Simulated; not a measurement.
# Pd5I2Al, PBE: a self-consistent calculation at fixed positions

Program: an electronic-structure code (development build), plane waves with its own PAW datasets. The cell is strained, with displaced atoms. It was generated, and needn't be a real material.

## Input

Lengths are in Å, energies in eV and positions fractional. Keys for the starting density, mixing and convergence are left out.

```yaml
crystal:
  lattice:
    - [-0.002459, 4.095301, 0.014773]
    - [4.101706, -0.002459, 0.011689]
    - [2.021412, 2.010766, -9.957516]
  atoms:
    - { symbol: Pd, position: [0.001901, 0.991275, 0.007694] }
    - { symbol: I, position: [0.181141, 0.175152, 0.630663] }
    - { symbol: I, position: [0.807408, 0.818411, 0.368769] }
    - { symbol: Pd, position: [0.574702, 0.089762, 0.821859] }
    - { symbol: Pd, position: [0.076205, 0.597323, 0.829113] }
    - { symbol: Pd, position: [0.416191, 0.927089, 0.173588] }
    - { symbol: Pd, position: [0.909826, 0.413443, 0.178439] }
    - { symbol: Al, position: [0.495782, 0.517288, 0.99867] }
kpoints:
  mp_grid: { grid: [5, 5, 2], shift: [0.5, 0.5, 0.5] }
magnetization:
  spin_polarized: false
scf:
  occupations: { method: fermi_dirac }
  lower_state_search: "off"
hamiltonian:
  pseudopotentials: { kind: paw }
  xc: pbe
basis:
  ecutwfc: 420
```

## Result

- Free energy: -50430.7952 eV per cell, -6303.8494 eV per atom (its zero depends on the PAW datasets)
- Energy extrapolated to zero smearing: -50430.7233 eV per cell
- Valence electrons: 127
- k-points at the start of the run: 25
- Spin: not polarised

Electrons near each atom are the smooth valence density's integral over a sphere (radii in Å: Pd 1.40, I 1.40, Al 1.40). The spheres may overlap, only waves up to 11 Å⁻¹ are summed, and the values aren't ionic charges.

| Atom | Electrons |
|---|---|
| Pd 1 | 17.43 |
| I 2 | 15.07 |
| I 3 | 15.07 |
| Pd 4 | 17.29 |
| Pd 5 | 17.31 |
| Pd 6 | 17.34 |
| Pd 7 | 17.33 |
| Al 8 | 2.16 |

Long-wave Fourier components of the smooth valence density, as its integral over the cell times exp(-iG·r), in electrons:

| h k l | d, Å | Re | Im |
|---|---|---|---|
| 0 0 1 | 9.970 | 29.2 | -1.00 |
| 0 0 2 | 4.985 | -21.1 | -1.13 |
| 0 1 0 | 4.022 | 24.5 | 0.63 |
| 1 0 0 | 4.017 | 22.0 | 0.49 |
| 0 1 1 | 4.013 | 20.7 | 0.92 |
| 1 0 1 | 4.006 | 23.4 | -1.00 |
| 0 1 -1 | 3.499 | -8.04 | 1.08 |
| 1 0 -1 | 3.498 | -9.57 | -0.34 |
| 0 1 2 | 3.482 | -11.0 | -0.97 |
| 1 0 2 | 3.475 | -8.32 | -2.07 |
| 0 0 3 | 3.324 | -19.2 | -0.98 |
| 1 -1 0 | 2.900 | -13.9 | -3.99 |
| 1 1 1 | 2.896 | -14.0 | 1.57 |
| 0 1 -2 | 2.868 | 28.0 | 3.98 |

This state isn't known to be the ground state.
